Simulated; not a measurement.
# Os2Si2Y, a composed functional: a self-consistent calculation at fixed positions

Program: an electronic-structure code (development build), plane waves with its own PAW datasets. The cell is a known structure type with other elements put in, at an estimated volume. It was generated, and needn't be a real material.

## Input

Lengths are in Å, energies in eV and positions fractional. Keys for the starting density, mixing and convergence are left out.

```yaml
crystal:
  lattice:
    - [0.0, 4.153732, 0.0]
    - [4.153732, 0.0, 0.0]
    - [2.076866, 2.076866, -4.911696]
  atoms:
    - { symbol: Os, position: [0.75, 0.25, 0.5] }
    - { symbol: Os, position: [0.25, 0.75, 0.5] }
    - { symbol: Si, position: [0.375, 0.375, 0.25] }
    - { symbol: Si, position: [0.625, 0.625, 0.75] }
    - { symbol: "Y", position: [0.0, 0.0, 0.0] }
kpoints:
  mp_grid: { grid: [5, 5, 4], shift: [0.5, 0.5, 0.5] }
magnetization:
  spin_polarized: false
scf:
  occupations: { method: cold, width: 0.1278 }
  lower_state_search: "off"
hamiltonian:
  pseudopotentials: { kind: paw }
  xc:
    exchange: { pbe: { weight: 1.0, kappa: 0.532, mu: 0.197 } }
    correlation: lda
basis:
  ecutwfc: 420
```

## Result

- Free energy: -28021.7719 eV per cell, -5604.3544 eV per atom (its zero depends on the PAW datasets)
- Energy extrapolated to zero smearing: -28021.7728 eV per cell
- Valence electrons: 51
- k-points at the start of the run: 30
- Spin: not polarised

Electrons near each atom are the smooth valence density's integral over a sphere (radii in Å: Os 1.40, Si 1.40, Y 1.40). The spheres may overlap, only waves up to 11 Å⁻¹ are summed, and the values aren't ionic charges.

| Atom | Electrons |
|---|---|
| Os 1 | 15.13 |
| Os 2 | 15.13 |
| Si 3 | 4.08 |
| Si 4 | 4.08 |
| Y 5 | 8.88 |

Long-wave Fourier components of the smooth valence density, as its integral over the cell times exp(-iG·r), in electrons:

| h k l | d, Å | Re | Im |
|---|---|---|---|
| 0 0 1 | 4.912 | -17.8 | 0.00 |
| 0 1 0 | 3.826 | 4.04 | 0.00 |
| 0 1 1 | 3.826 | 4.04 | 0.00 |
| 1 0 0 | 3.826 | 4.04 | 0.00 |
| 1 0 1 | 3.826 | 4.04 | 0.00 |
| 1 1 1 | 2.937 | -10.7 | 0.00 |
| 1 -1 0 | 2.937 | -10.7 | 0.00 |
| 0 1 2 | 2.571 | 5.26 | 0.00 |
| 0 1 -1 | 2.571 | 5.26 | 0.00 |
| 1 0 2 | 2.571 | 5.26 | 0.00 |
| 1 0 -1 | 2.571 | 5.26 | 0.00 |
| 1 1 0 | 2.521 | 19.0 | 0.00 |
| 1 1 2 | 2.521 | 19.0 | 0.00 |
| 1 -1 1 | 2.521 | 19.0 | 0.00 |

This state isn't known to be the ground state.
